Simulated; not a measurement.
# Cd2Yb4S8, PBE: a self-consistent calculation at fixed positions

Program: an electronic-structure code (development build), plane waves with its own PAW datasets. The cell is a known structure type with other elements put in, at an estimated volume. It was generated, and needn't be a real material.

## Input

Lengths are in Å, energies in eV and positions fractional. Keys for the starting density, mixing and convergence are left out.

```yaml
crystal:
  lattice:
    - [0.0, 5.559899, 5.559899]
    - [5.559899, 0.0, 5.559899]
    - [5.559899, 5.559899, 0.0]
  atoms:
    - { symbol: Cd, position: [0.0, 0.0, 0.0] }
    - { symbol: Cd, position: [0.25, 0.25, 0.25] }
    - { symbol: Yb, position: [0.625, 0.625, 0.625] }
    - { symbol: Yb, position: [0.125, 0.625, 0.625] }
    - { symbol: Yb, position: [0.625, 0.625, 0.125] }
    - { symbol: Yb, position: [0.625, 0.125, 0.625] }
    - { symbol: S, position: [0.378, 0.378, 0.378] }
    - { symbol: S, position: [0.384, 0.872, 0.872] }
    - { symbol: S, position: [0.378, 0.378, 0.866] }
    - { symbol: S, position: [0.872, 0.384, 0.872] }
    - { symbol: S, position: [0.866, 0.378, 0.378] }
    - { symbol: S, position: [0.872, 0.872, 0.872] }
    - { symbol: S, position: [0.378, 0.866, 0.378] }
    - { symbol: S, position: [0.872, 0.872, 0.384] }
kpoints:
  mp_grid: { grid: [3, 3, 3], shift: [0.0, 0.0, 0.0] }
magnetization:
  spin_polarized: false
scf:
  occupations: { method: cold, width: 0.1168 }
  lower_state_search: "off"
hamiltonian:
  pseudopotentials: { kind: paw }
  xc: pbe
basis:
  ecutwfc: 420
```

## Result

- Free energy: -78924.0422 eV per cell, -5637.4316 eV per atom (its zero depends on the PAW datasets)
- Energy extrapolated to zero smearing: -78924.1960 eV per cell
- Valence electrons: 184
- k-points at the start of the run: 4
- Spin: not polarised

Electrons near each atom are the smooth valence density's integral over a sphere (radii in Å: Cd 1.40, Yb 1.40, S 1.32). The spheres may overlap, only waves up to 11 Å⁻¹ are summed, and the values aren't ionic charges.

| Atom | Electrons |
|---|---|
| Cd 1 | 18.82 |
| Cd 2 | 18.82 |
| Yb 3 | 22.00 |
| Yb 4 | 22.00 |
| Yb 5 | 22.00 |
| Yb 6 | 22.00 |
| S 7 | 5.37 |
| S 8 | 5.37 |
| S 9 | 5.37 |
| S 10 | 5.37 |
| S 11 | 5.37 |
| S 12 | 5.37 |
| S 13 | 5.37 |
| S 14 | 5.37 |

Long-wave Fourier components of the smooth valence density, as its integral over the cell times exp(-iG·r), in electrons:

| h k l | d, Å | Re | Im |
|---|---|---|---|
| 0 0 1 | 6.420 | -13.3 | 13.3 |
| 0 1 0 | 6.420 | -13.3 | 13.3 |
| 1 0 0 | 6.420 | -13.3 | 13.3 |
| 1 1 1 | 6.420 | -13.3 | -13.3 |
| 1 2 1 | 3.931 | 31.0 | 0.00 |
| 2 1 1 | 3.931 | 31.0 | 0.00 |
| 0 1 -1 | 3.931 | 31.0 | 0.00 |
| 1 0 -1 | 3.931 | 31.0 | 0.00 |
| 1 1 2 | 3.931 | 31.0 | 0.00 |
| 1 -1 0 | 3.931 | 31.0 | 0.00 |
| 0 1 2 | 3.353 | 38.8 | 38.8 |
| 0 2 1 | 3.353 | 38.8 | 38.8 |
| 1 0 2 | 3.353 | 38.8 | 38.8 |
| 1 1 -1 | 3.353 | 38.8 | -38.8 |

This state isn't known to be the ground state.
